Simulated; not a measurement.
# Rb3Cl6Sc, a composed functional: a self-consistent calculation at fixed positions

Program: an electronic-structure code (development build), plane waves with its own PAW datasets. The cell is a slab in vacuum. It was generated, and needn't be a real material.

## Input

Lengths are in Å, energies in eV and positions fractional. Keys for the starting density, mixing and convergence are left out.

```yaml
crystal:
  lattice:
    - [7.356976, 0.0, 0.0]
    - [3.770094, -6.351228, 0.0]
    - [0.0, 0.0, 14.390439]
  atoms:
    - { symbol: Rb, position: [0.465483, 0.572602, 0.368194] }
    - { symbol: Rb, position: [0.817878, 0.898869, 0.163136] }
    - { symbol: Rb, position: [0.518864, 0.547826, 0.053845] }
    - { symbol: Cl, position: [0.335075, 0.89817, 0.152157] }
    - { symbol: Cl, position: [0.042636, 0.03505, 0.355461] }
    - { symbol: Cl, position: [0.058576, 0.50391, 0.350831] }
    - { symbol: Cl, position: [0.32358, 0.355588, 0.161104] }
    - { symbol: Cl, position: [0.882424, 0.37059, 0.165933] }
    - { symbol: Cl, position: [0.47565, 0.038256, 0.369036] }
    - { symbol: Sc, position: [0.197561, 0.179413, 0.284015] }
kpoints:
  mp_grid: { grid: [3, 3, 1], shift: [0.0, 0.5, 0.0] }
magnetization:
  spin_polarized: false
scf:
  occupations: { method: fermi_dirac, width: 0.0114 }
  lower_state_search: "off"
hamiltonian:
  pseudopotentials: { kind: paw }
  xc: { exchange: { pbe: 0.19, slater: 0.81 }, correlation: pbe }
basis:
  ecutwfc: 420
```

## Result

- Free energy: -17778.5300 eV per cell, -1777.8530 eV per atom (its zero depends on the PAW datasets)
- Energy extrapolated to zero smearing: -17778.5300 eV per cell
- Valence electrons: 80
- k-points at the start of the run: 5
- Spin: not polarised

Electrons near each atom are the smooth valence density's integral over a sphere (radii in Å: Rb 1.40, Cl 1.28, Sc 1.40). The spheres may overlap, only waves up to 11 Å⁻¹ are summed, and the values aren't ionic charges.

| Atom | Electrons |
|---|---|
| Rb 1 | 7.42 |
| Rb 2 | 7.41 |
| Rb 3 | 7.55 |
| Cl 4 | 6.22 |
| Cl 5 | 6.28 |
| Cl 6 | 6.24 |
| Cl 7 | 6.19 |
| Cl 8 | 6.19 |
| Cl 9 | 6.30 |
| Sc 10 | 10.20 |

Long-wave Fourier components of the smooth valence density, as its integral over the cell times exp(-iG·r), in electrons:

| h k l | d, Å | Re | Im |
|---|---|---|---|
| 0 0 1 | 14.390 | 2.53 | -60.3 |
| 0 0 2 | 7.195 | -19.0 | 1.09 |
| 1 1 0 | 6.406 | -3.16 | -10.9 |
| 0 1 0 | 6.351 | -0.91 | -7.24 |
| 1 0 0 | 6.326 | -3.88 | -14.4 |
| 1 1 1 | 5.852 | -2.82 | 6.47 |
| 1 1 -1 | 5.852 | 13.1 | -7.20 |
| 0 1 1 | 5.811 | -13.6 | -0.21 |
| 0 1 -1 | 5.811 | 2.97 | 5.60 |
| 1 0 1 | 5.791 | -17.6 | 4.17 |
| 1 0 -1 | 5.791 | 7.70 | 7.60 |
| 0 0 3 | 4.797 | 5.19 | -12.6 |
| 1 1 2 | 4.785 | 13.8 | 0.04 |
| 1 1 -2 | 4.785 | 9.23 | 5.66 |

This state isn't known to be the ground state.
